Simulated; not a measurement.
# H3CaNiSrTiO3, PBE: a self-consistent calculation at fixed positions

Program: an electronic-structure code (development build), plane waves with its own PAW datasets. The cell is a stack of two films. It was generated, and needn't be a real material.

## Input

Lengths are in Å, energies in eV and positions fractional. Keys for the starting density, mixing and convergence are left out.

```yaml
crystal:
  lattice:
    - [3.725169, 0.009568, -0.028257]
    - [-0.009568, -3.709463, -0.006217]
    - [-0.060235, 0.013253, 8.007933]
  atoms:
    - { symbol: H, position: [0.619344, 0.086311, 0.086269] }
    - { symbol: H, position: [0.148341, 0.105326, 0.309412] }
    - { symbol: H, position: [0.168669, 0.601645, 0.103867] }
    - { symbol: Ca, position: [0.644443, 0.589045, 0.307069] }
    - { symbol: Ni, position: [0.170327, 0.087374, 0.09484], spin: 2.0 }
    - { symbol: Sr, position: [0.34805, 0.529119, 0.868001] }
    - { symbol: Ti, position: [0.86442, 0.02539, 0.594727], spin: 1.0 }
    - { symbol: O, position: [0.889225, 0.507308, 0.592298] }
    - { symbol: O, position: [0.397216, 0.036667, 0.604342] }
    - { symbol: O, position: [0.864814, 0.004841, 0.861213] }
kpoints:
  mp_grid: { grid: [5, 5, 3], shift: [0.5, 0.5, 0.5] }
magnetization:
  spin_polarized: true
scf:
  occupations: { method: fermi_dirac, width: 0.0286 }
hamiltonian:
  pseudopotentials: { kind: paw }
  xc: pbe
basis:
  ecutwfc: 420
```

## Result

- Free energy: -15456.3054 eV per cell, -1545.6305 eV per atom (its zero depends on the PAW datasets)
- Energy extrapolated to zero smearing: -15456.3017 eV per cell
- Valence electrons: 71
- k-points at the start of the run: 38
- Spin: collinear, with every site's spin moment under 0.01 μB

Electrons near each atom are the smooth valence density's integral over a sphere (radii in Å: H 0.66, Ca 1.40, Ni 1.38, Sr 1.40, Ti 1.40, O 0.95). The spheres may overlap, only waves up to 11 Å⁻¹ are summed, and the values aren't ionic charges.

| Atom | Electrons |
|---|---|
| H 1 | 0.64 |
| H 2 | 0.64 |
| H 3 | 0.69 |
| Ca 4 | 8.47 |
| Ni 5 | 17.87 |
| Sr 6 | 8.24 |
| Ti 7 | 12.48 |
| O 8 | 5.81 |
| O 9 | 5.79 |
| O 10 | 5.61 |

Long-wave Fourier components of the smooth valence density, as its integral over the cell times exp(-iG·r), in electrons:

| h k l | d, Å | Re | Im |
|---|---|---|---|
| 0 0 1 | 8.007 | 3.50 | 3.77 |
| 0 0 2 | 4.004 | 5.55 | -17.3 |
| 1 0 0 | 3.725 | 8.60 | -3.25 |
| 0 1 0 | 3.709 | 15.2 | -6.07 |
| 1 0 -1 | 3.397 | 8.35 | -19.9 |
| 0 1 -1 | 3.370 | 6.18 | -6.70 |
| 0 1 1 | 3.361 | 4.38 | -2.98 |
| 1 0 1 | 3.358 | -3.82 | -15.7 |
| 1 0 -2 | 2.748 | 14.3 | 6.02 |
| 0 1 -2 | 2.726 | 18.6 | 13.9 |
| 0 1 2 | 2.716 | -1.62 | -23.7 |
| 1 0 2 | 2.707 | -2.21 | -15.6 |
| 0 0 3 | 2.669 | -1.26 | 7.97 |
| 1 -1 0 | 2.635 | 17.1 | -1.57 |

This state isn't known to be the ground state.
